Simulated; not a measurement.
# Cl6Al2, PBE: a self-consistent calculation at fixed positions

Program: an electronic-structure code (development build), plane waves with its own PAW datasets. The cell is strained, with displaced atoms. It was generated, and needn't be a real material.

## Input

Lengths are in Å, energies in eV and positions fractional. Keys for the starting density, mixing and convergence are left out.

```yaml
crystal:
  lattice:
    - [5.063625, 2.940605, 0.010832]
    - [-1.712408, 2.983098, -0.030247]
    - [0.0503, -0.056491, 8.249944]
  atoms:
    - { symbol: Cl, position: [0.016496, 0.92527, 0.970356] }
    - { symbol: Cl, position: [0.514825, 0.551848, 0.998148] }
    - { symbol: Cl, position: [0.124944, 0.466806, 0.336026] }
    - { symbol: Cl, position: [0.690383, 0.007058, 0.367416] }
    - { symbol: Cl, position: [0.29524, 0.988109, 0.664192] }
    - { symbol: Cl, position: [0.771589, 0.531233, 0.683844] }
    - { symbol: Al, position: [0.034873, 0.990816, 0.500363] }
    - { symbol: Al, position: [0.494023, 0.499583, 0.506892] }
kpoints:
  mp_grid: { grid: [3, 5, 3], shift: [0.0, 0.0, 0.0] }
magnetization:
  spin_polarized: false
scf:
  occupations: { method: fermi_dirac, width: 0.0621 }
  lower_state_search: "off"
hamiltonian:
  pseudopotentials: { kind: paw }
  xc: pbe
basis:
  ecutwfc: 420
```

## Result

- Free energy: -7555.2219 eV per cell, -944.4027 eV per atom (its zero depends on the PAW datasets)
- Energy extrapolated to zero smearing: -7555.1887 eV per cell
- Valence electrons: 48
- k-points at the start of the run: 23
- Spin: not polarised

Electrons near each atom are the smooth valence density's integral over a sphere (radii in Å: Cl 1.28, Al 1.40). The spheres may overlap, only waves up to 11 Å⁻¹ are summed, and the values aren't ionic charges.

| Atom | Electrons |
|---|---|
| Cl 1 | 6.04 |
| Cl 2 | 6.03 |
| Cl 3 | 6.31 |
| Cl 4 | 6.34 |
| Cl 5 | 6.36 |
| Cl 6 | 6.25 |
| Al 7 | 2.68 |
| Al 8 | 2.44 |

Long-wave Fourier components of the smooth valence density, as the integral over the cell of the density times exp(-iG·r), in electrons:

| h k l | d, Å | Re | Im |
|---|---|---|---|
| 0 0 1 | 8.249 | -4.83 | 2.52 |
| 1 0 0 | 5.855 | 1.03 | 1.06 |
| 1 0 1 | 4.783 | -0.10 | -2.07 |
| 1 0 -1 | 4.766 | -0.24 | 0.80 |
| 0 0 2 | 4.125 | 3.99 | 2.94 |
| 0 1 0 | 3.439 | -0.18 | 3.31 |
| 1 0 2 | 3.378 | -2.83 | 2.98 |
| 1 0 -2 | 3.366 | 0.09 | -3.28 |
| 0 1 -1 | 3.195 | 0.78 | 2.17 |
| 0 1 1 | 3.155 | -3.24 | 3.63 |
| 1 1 0 | 2.972 | 1.43 | -1.69 |
| 1 -1 0 | 2.959 | 2.82 | -1.76 |
| 2 0 0 | 2.928 | -1.21 | -4.42 |
| 1 1 -1 | 2.808 | -0.81 | -2.32 |

This state isn't known to be the ground state.
